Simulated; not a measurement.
# La2Sn4Si2Li, r2SCAN: a self-consistent calculation at fixed positions

Program: an electronic-structure code (development build), plane waves with its own PAW datasets. The cell is a known structure type with other elements put in, at an estimated volume. It was generated, and needn't be a real material.

## Input

Lengths are in Å, energies in eV and positions fractional. Keys for the starting density, mixing and convergence are left out.

```yaml
crystal:
  lattice:
    - [4.416173, 0.0, 0.0]
    - [2.208086, -11.219585, 0.0]
    - [0.0, 0.0, -4.654971]
  atoms:
    - { symbol: La, position: [0.16537, 0.66926, 0.0] }
    - { symbol: La, position: [0.83463, 0.33074, 0.0] }
    - { symbol: Sn, position: [0.05651, 0.88698, 0.5] }
    - { symbol: Sn, position: [0.94349, 0.11302, 0.5] }
    - { symbol: Sn, position: [0.4433, 0.1134, 0.0] }
    - { symbol: Sn, position: [0.5567, 0.8866, 0.0] }
    - { symbol: Si, position: [0.28647, 0.42706, 0.5] }
    - { symbol: Si, position: [0.71353, 0.57294, 0.5] }
    - { symbol: Li, position: [0.0, 0.0, 0.0] }
kpoints:
  mp_grid: { grid: [4, 2, 4], shift: [0.5, 0.5, 0.0] }
magnetization:
  spin_polarized: false
scf:
  occupations: { method: gaussian, width: 0.011 }
  lower_state_search: "off"
hamiltonian:
  pseudopotentials: { kind: paw }
  xc: r2scan
basis:
  ecutwfc: 500
```

## Result

- Free energy: -38169.3840 eV per cell, -4241.0427 eV per atom (its zero depends on the PAW datasets)
- Energy extrapolated to zero smearing: -38169.3840 eV per cell
- Valence electrons: 89
- k-points at the start of the run: 12
- Spin: not polarised

Electrons near each atom are the smooth valence density's integral over a sphere (radii in Å: La 1.40, Sn 1.40, Si 1.40, Li 1.40). The spheres may overlap, only waves up to 11 Å⁻¹ are summed, and the values aren't ionic charges.

| Atom | Electrons |
|---|---|
| La 1 | 8.13 |
| La 2 | 8.13 |
| Sn 3 | 12.42 |
| Sn 4 | 12.42 |
| Sn 5 | 12.46 |
| Sn 6 | 12.46 |
| Si 7 | 2.99 |
| Si 8 | 2.99 |
| Li 9 | 3.48 |

Long-wave Fourier components of the smooth valence density, as its integral over the cell times exp(-iG·r), in electrons:

| h k l | d, Å | Re | Im |
|---|---|---|---|
| 0 1 0 | 11.220 | 26.9 | 0.00 |
| 0 2 0 | 5.610 | 4.38 | 0.00 |
| 0 0 1 | 4.655 | 11.3 | 0.00 |
| 1 1 0 | 4.333 | 7.71 | 0.00 |
| 1 0 0 | 4.333 | 7.71 | 0.00 |
| 1 2 0 | 3.803 | -6.35 | 0.00 |
| 1 -1 0 | 3.803 | -6.37 | 0.00 |
| 0 3 0 | 3.740 | -8.43 | 0.00 |
| 0 2 1 | 3.582 | -5.35 | 0.00 |
| 0 2 -1 | 3.582 | -5.35 | 0.00 |
| 1 1 1 | 3.172 | -25.2 | 0.00 |
| 1 1 -1 | 3.172 | -25.2 | 0.00 |
| 1 0 1 | 3.172 | -25.2 | 0.00 |
| 1 0 -1 | 3.172 | -25.2 | 0.00 |

This state isn't known to be the ground state.
